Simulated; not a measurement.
# SCs2, a composed functional: a self-consistent calculation at fixed positions

Program: an electronic-structure code (development build), plane waves with its own PAW datasets. The cell is a known structure type with other elements put in, at an estimated volume. It was generated, and needn't be a real material.

## Input

Lengths are in Å, energies in eV and positions fractional. Keys for the starting density, mixing and convergence are left out.

```yaml
crystal:
  lattice:
    - [0.0, 4.03786, 4.03786]
    - [4.03786, 0.0, 4.03786]
    - [4.03786, 4.03786, 0.0]
  atoms:
    - { symbol: S, position: [0.0, 0.0, 0.0] }
    - { symbol: Cs, position: [0.25, 0.25, 0.25] }
    - { symbol: Cs, position: [0.75, 0.75, 0.75] }
kpoints:
  mp_grid: { grid: [4, 4, 4], shift: [0.0, 0.0, 0.0] }
magnetization:
  spin_polarized: false
scf:
  occupations: { method: fermi_dirac }
  lower_state_search: "off"
hamiltonian:
  pseudopotentials: { kind: paw }
  xc: { exchange: b88, correlation: lyp }
basis:
  ecutwfc: 420
```

## Result

- Free energy: -12288.5833 eV per cell, -4096.1944 eV per atom (its zero depends on the PAW datasets)
- Energy extrapolated to zero smearing: -12288.5833 eV per cell
- Valence electrons: 24
- k-points at the start of the run: 8
- Spin: not polarised

Electrons near each atom are the smooth valence density's integral over a sphere (radii in Å: S 1.32, Cs 1.40). The spheres may overlap, only waves up to 11 Å⁻¹ are summed, and the values aren't ionic charges.

| Atom | Electrons |
|---|---|
| S 1 | 5.25 |
| Cs 2 | 6.70 |
| Cs 3 | 6.70 |

Long-wave Fourier components of the smooth valence density, as the integral over the cell of the density times exp(-iG·r), in electrons:

| h k l | d, Å | Re | Im |
|---|---|---|---|
| 0 0 1 | 4.662 | 4.72 | 0.00 |
| 0 1 0 | 4.662 | 4.72 | 0.00 |
| 1 0 0 | 4.662 | 4.72 | 0.00 |
| 1 1 1 | 4.662 | 4.72 | 0.00 |
| 0 1 1 | 4.038 | -5.42 | 0.00 |
| 1 0 1 | 4.038 | -5.42 | 0.00 |
| 1 1 0 | 4.038 | -5.42 | 0.00 |
| 0 1 -1 | 2.855 | 7.77 | 0.00 |
| 1 0 -1 | 2.855 | 7.77 | 0.00 |
| 1 1 2 | 2.855 | 7.77 | 0.00 |
| 1 -1 0 | 2.855 | 7.77 | 0.00 |
| 1 2 1 | 2.855 | 7.77 | 0.00 |
| 2 1 1 | 2.855 | 7.77 | 0.00 |
| 1 1 -1 | 2.435 | 1.58 | 0.00 |

This state isn't known to be the ground state.
